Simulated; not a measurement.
# TaCuN2, a composed functional: a self-consistent calculation at fixed positions

Program: an electronic-structure code (development build), plane waves with its own PAW datasets. The cell is strained, with displaced atoms. It was generated, and needn't be a real material.

## Input

Lengths are in Å, energies in eV and positions fractional. Keys for the starting density, mixing and convergence are left out.

```yaml
crystal:
  lattice:
    - [3.163262, -0.017378, -0.020402]
    - [-1.59668, 2.824786, -0.020808]
    - [-0.027782, -1.943761, 5.995788]
  atoms:
    - { symbol: Ta, position: [0.513028, 0.992918, 0.485808] }
    - { symbol: Cu, position: [0.03351, 0.053145, 0.005179], spin: 1.0 }
    - { symbol: "N", position: [0.15269, 0.309071, 0.339038] }
    - { symbol: "N", position: [0.860127, 0.709963, 0.636123] }
kpoints:
  mp_grid: { grid: [4, 4, 2], shift: [0, 0, 0] }
magnetization:
  spin_polarized: true
scf:
  occupations: { method: fermi_dirac }
hamiltonian:
  pseudopotentials: { kind: paw }
  xc:
    exchange: hjs_pbesol
    correlation: pbesol
    exx: { coeff: 0.312, omega: 0.267 }
basis:
  ecutwfc: 420
```

## Result

The hybrid ran on the mesh above. Its free energy and density were then corrected to a 7×7×3 mesh, by adding the change that a PBEsol run showed between the two meshes.

- Free energy: -17209.8568 eV per cell, -4302.4642 eV per atom (its zero depends on the PAW datasets)
- Valence electrons: 42
- k-points at the start of the run: 20
- Spin: collinear, with every site's spin moment under 0.01 μB

Electrons near each atom are the smooth valence density's integral over a sphere (radii in Å: Ta 1.40, Cu 1.40, N 1.02). The spheres may overlap, only waves up to 11 Å⁻¹ are summed, and the values aren't ionic charges.

| Atom | Electrons |
|---|---|
| Ta 1 | 11.89 |
| Cu 2 | 18.38 |
| N 3 | 5.20 |
| N 4 | 5.11 |

Long-wave Fourier components of the smooth valence density, as its integral over the cell times exp(-iG·r), in electrons:

| h k l | d, Å | Re | Im |
|---|---|---|---|
| 0 0 1 | 5.974 | 1.61 | -1.92 |
| 0 0 2 | 2.987 | 18.8 | -0.14 |
| 0 1 -1 | 2.791 | 13.9 | -4.80 |
| 1 -1 0 | 2.738 | 11.9 | 2.54 |
| 1 0 0 | 2.704 | 11.9 | -2.60 |
| 0 1 0 | 2.669 | 16.6 | -4.16 |
| 1 -1 1 | 2.647 | 21.2 | 1.22 |
| 1 0 -1 | 2.641 | 20.6 | -3.55 |
| 0 1 -2 | 2.408 | 12.9 | -3.09 |
| 1 -1 -1 | 2.357 | 11.8 | 1.32 |
| 1 0 1 | 2.318 | 11.6 | -3.25 |
| 1 0 -2 | 2.203 | 3.59 | 0.21 |
| 1 -1 2 | 2.192 | 3.48 | -0.34 |
| 0 1 1 | 2.191 | 4.66 | -5.00 |

This state isn't known to be the ground state.
